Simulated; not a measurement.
# EuSi2Al2, a composed functional: a self-consistent calculation at fixed positions

Program: an electronic-structure code (development build), plane waves with its own PAW datasets. The cell is strained, with displaced atoms. It was generated, and needn't be a real material.

## Input

Lengths are in Å, energies in eV and positions fractional. Keys for the starting density, mixing and convergence are left out.

```yaml
crystal:
  lattice:
    - [2.073429, 3.590002, -0.000527]
    - [-2.072097, 3.589233, -0.00081]
    - [0.00049, -0.00134, 7.197378]
  atoms:
    - { symbol: Eu, position: [0.028351, 0.973873, 0.000169], spin: 7.0 }
    - { symbol: Si, position: [0.369624, 0.342955, 0.290665] }
    - { symbol: Si, position: [0.68034, 0.667401, 0.727777] }
    - { symbol: Al, position: [0.317187, 0.316773, 0.640386] }
    - { symbol: Al, position: [0.675124, 0.706897, 0.382538] }
kpoints:
  mp_grid: { grid: [3, 3, 2], shift: [0, 0, 0] }
magnetization:
  spin_polarized: true
scf:
  occupations: { method: fermi_dirac, width: 0.1255 }
hamiltonian:
  pseudopotentials: { kind: paw }
  xc: { preset: r2scan0, exx: 0.152 }
basis:
  ecutwfc: 500
```

## Result

The hybrid ran on the mesh above. Its free energy and density were then corrected to a 5×5×3 mesh, by adding the change that an r2SCAN run showed between the two meshes.

- Free energy: -11138.9137 eV per cell, -2227.7827 eV per atom (its zero depends on the PAW datasets)
- Valence electrons: 31
- k-points at the start of the run: 10
- Spin: collinear
- Total spin moment of the cell: about 7.0 μB

Electrons near each atom are the smooth valence density's integral over a sphere (radii in Å: Eu 1.40, Si 1.40, Al 1.40). The spheres may overlap, only waves up to 11 Å⁻¹ are summed, and the values aren't ionic charges. The spin moments are the program's own, from other spheres that don't overlap.

| Atom | Electrons | Spin moment, μB |
|---|---|---|
| Eu 1 | 14.85 | 6.88 |
| Si 2 | 3.54 | -0.03 |
| Si 3 | 3.60 | -0.03 |
| Al 4 | 2.24 | 0.00 |
| Al 5 | 2.23 | 0.00 |

Long-wave Fourier components of the smooth valence density, as its integral over the cell times exp(-iG·r), in electrons:

| h k l | d, Å | Re | Im |
|---|---|---|---|
| 0 0 1 | 7.197 | 10.7 | 0.28 |
| 0 0 2 | 3.599 | 7.90 | 0.39 |
| 1 0 0 | 3.591 | 8.30 | -1.68 |
| 1 1 0 | 3.590 | 8.49 | 0.20 |
| 0 1 0 | 3.589 | 8.61 | 1.95 |
| 1 0 -1 | 3.213 | 12.3 | -2.13 |
| 1 0 1 | 3.213 | 9.53 | -1.51 |
| 1 1 -1 | 3.213 | 9.42 | 0.19 |
| 0 1 -1 | 3.212 | 12.2 | 1.77 |
| 1 1 1 | 3.212 | 12.9 | -0.82 |
| 0 1 1 | 3.212 | 9.35 | 1.69 |
| 1 1 -2 | 2.542 | 9.01 | -0.20 |
| 1 0 -2 | 2.542 | 8.72 | -1.40 |
| 0 1 -2 | 2.542 | 8.69 | 1.38 |

This state isn't known to be the ground state.
